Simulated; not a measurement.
# Ho2B4C4, r2SCAN +U: a self-consistent calculation at fixed positions

Program: an electronic-structure code (development build), plane waves with its own PAW datasets. The cell is strained, with displaced atoms. It was generated, and needn't be a real material.

## Input

Lengths are in Å, energies in eV and positions fractional. Keys for the starting density, mixing and convergence are left out.

```yaml
crystal:
  lattice:
    - [5.261702, -0.036525, 0.039614]
    - [-0.036525, 5.225225, 0.001038]
    - [0.026225, 0.000687, 3.456999]
  atoms:
    - { symbol: Ho, position: [0.993807, 0.983879, 0.006443], spin: 4.0 }
    - { symbol: Ho, position: [0.497041, 0.504431, 0.996563], spin: 4.0 }
    - { symbol: B, position: [0.359657, 0.870645, 0.493365], spin: 0.0 }
    - { symbol: B, position: [0.144061, 0.369569, 0.519344], spin: 0.0 }
    - { symbol: B, position: [0.64743, 0.123349, 0.501154], spin: 0.0 }
    - { symbol: B, position: [0.860236, 0.635198, 0.503767], spin: 0.0 }
    - { symbol: C, position: [0.152935, 0.655591, 0.517632], spin: 0.0 }
    - { symbol: C, position: [0.328016, 0.169346, 0.499798], spin: 0.0 }
    - { symbol: C, position: [0.835256, 0.340721, 0.513209], spin: 0.0 }
    - { symbol: C, position: [0.662759, 0.835118, 0.508471], spin: 0.0 }
kpoints:
  mp_grid: { grid: [4, 4, 5], shift: [0.5, 0.5, 0.5] }
magnetization:
  spin_polarized: true
scf:
  occupations: { method: fermi_dirac, width: 0.123 }
hamiltonian:
  pseudopotentials: { kind: paw }
  xc: r2scan
  hubbard:
    projectors: all-electron-ortho-atomic
    sites: [{ species: Ho, l: f, u_eff: 5.27 }]
basis:
  ecutwfc: 500
```

## Result

- Free energy: -24300.9403 eV per cell, -2430.0940 eV per atom (its zero depends on the PAW datasets)
- Energy extrapolated to zero smearing: -24300.8918 eV per cell
- Valence electrons: 70
- k-points at the start of the run: 40
- Spin: collinear
- Total spin moment of the cell: about 8.3 μB

Electrons near each atom are the smooth valence density's integral over a sphere (radii in Å: Ho 1.40, B 1.15, C 1.06). The spheres may overlap, only waves up to 11 Å⁻¹ are summed, and the values aren't ionic charges. The spin moments are the program's own, from other spheres that don't overlap.

| Atom | Electrons | Spin moment, μB |
|---|---|---|
| Ho 1 | 18.99 | 4.03 |
| Ho 2 | 18.97 | 4.03 |
| B 3 | 3.86 | 0.00 |
| B 4 | 4.19 | 0.00 |
| B 5 | 3.95 | 0.00 |
| B 6 | 4.17 | 0.00 |
| C 7 | 4.52 | -0.01 |
| C 8 | 4.43 | 0.00 |
| C 9 | 4.43 | -0.01 |
| C 10 | 4.53 | -0.01 |

Long-wave Fourier components of the smooth valence density, as its integral over the cell times exp(-iG·r), in electrons:

| h k l | d, Å | Re | Im |
|---|---|---|---|
| 1 0 0 | 5.261 | 0.38 | 0.42 |
| 0 1 0 | 5.225 | -0.32 | 2.28 |
| 1 -1 0 | 3.733 | 24.7 | -0.13 |
| 1 1 0 | 3.682 | 23.7 | 2.12 |
| 0 0 1 | 3.457 | 11.7 | 0.60 |
| 1 0 1 | 2.909 | -0.26 | -0.27 |
| 0 1 1 | 2.884 | 0.14 | 0.53 |
| 0 1 -1 | 2.882 | 0.10 | 2.86 |
| 1 0 -1 | 2.869 | -0.28 | 0.69 |
| 2 0 0 | 2.630 | 19.1 | 1.17 |
| 0 2 0 | 2.612 | 19.6 | 1.78 |
| 1 -1 1 | 2.550 | 27.1 | -0.77 |
| 1 1 1 | 2.534 | 27.6 | 1.11 |
| 1 -1 -1 | 2.523 | 27.2 | 0.23 |

This state isn't known to be the ground state. An open f shell has many self-consistent states, and a run often ends in a higher one.
